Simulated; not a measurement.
# Cu2C4Rb2, PBE: a self-consistent calculation at fixed positions

Program: an electronic-structure code (development build), plane waves with its own PAW datasets. The cell is strained, with displaced atoms. It was generated, and needn't be a real material.

## Input

Lengths are in Å, energies in eV and positions fractional. Keys for the starting density, mixing and convergence are left out.

```yaml
crystal:
  lattice:
    - [5.046479, -0.031118, -0.033077]
    - [-0.031118, 5.020143, -0.029048]
    - [-0.055629, -0.048853, 8.392594]
  atoms:
    - { symbol: Cu, position: [0.492034, 0.516154, 0.987929] }
    - { symbol: Cu, position: [0.505481, 0.505979, 0.493907] }
    - { symbol: C, position: [0.120909, 0.515569, 0.493641] }
    - { symbol: C, position: [0.503902, 0.13543, 0.991721] }
    - { symbol: C, position: [0.855201, 0.503798, 0.48411] }
    - { symbol: C, position: [0.50772, 0.867855, 0.998833] }
    - { symbol: Rb, position: [0.977538, 0.016925, 0.25549] }
    - { symbol: Rb, position: [0.998568, 0.997206, 0.75517] }
kpoints:
  mp_grid: { grid: [4, 4, 2], shift: [0.0, 0.5, 0.0] }
magnetization:
  spin_polarized: false
scf:
  occupations: { method: fermi_dirac }
  lower_state_search: "off"
hamiltonian:
  pseudopotentials: { kind: paw }
  xc: pbe
basis:
  ecutwfc: 420
```

## Result

- Free energy: -20785.9044 eV per cell, -2598.2380 eV per atom (its zero depends on the PAW datasets)
- Energy extrapolated to zero smearing: -20785.9043 eV per cell
- Valence electrons: 72
- k-points at the start of the run: 16
- Spin: not polarised

Electrons near each atom are the smooth valence density's integral over a sphere (radii in Å: Cu 1.40, C 1.06, Rb 1.40). The spheres may overlap, only waves up to 11 Å⁻¹ are summed, and the values aren't ionic charges.

| Atom | Electrons |
|---|---|
| Cu 1 | 18.99 |
| Cu 2 | 18.95 |
| C 3 | 4.02 |
| C 4 | 4.03 |
| C 5 | 4.17 |
| C 6 | 4.17 |
| Rb 7 | 7.45 |
| Rb 8 | 7.44 |

Long-wave Fourier components of the smooth valence density, as its integral over the cell times exp(-iG·r), in electrons:

| h k l | d, Å | Re | Im |
|---|---|---|---|
| 0 0 1 | 8.392 | -0.04 | 0.37 |
| 1 0 0 | 5.046 | -23.4 | 1.31 |
| 0 1 0 | 5.020 | -23.3 | 2.17 |
| 1 0 -1 | 4.350 | -11.6 | -0.47 |
| 0 1 -1 | 4.330 | 11.4 | 0.66 |
| 1 0 1 | 4.299 | -9.48 | -2.53 |
| 0 1 1 | 4.286 | 9.88 | 0.65 |
| 0 0 2 | 4.196 | 33.2 | 5.73 |
| 1 -1 0 | 3.581 | 33.5 | 3.16 |
| 1 1 0 | 3.537 | 33.8 | -1.52 |
| 1 -1 -1 | 3.295 | -0.99 | 1.96 |
| 1 -1 1 | 3.292 | 0.91 | 3.59 |
| 1 1 -1 | 3.280 | -0.04 | -0.18 |
| 1 0 -2 | 3.247 | -40.4 | 2.18 |

This state isn't known to be the ground state.
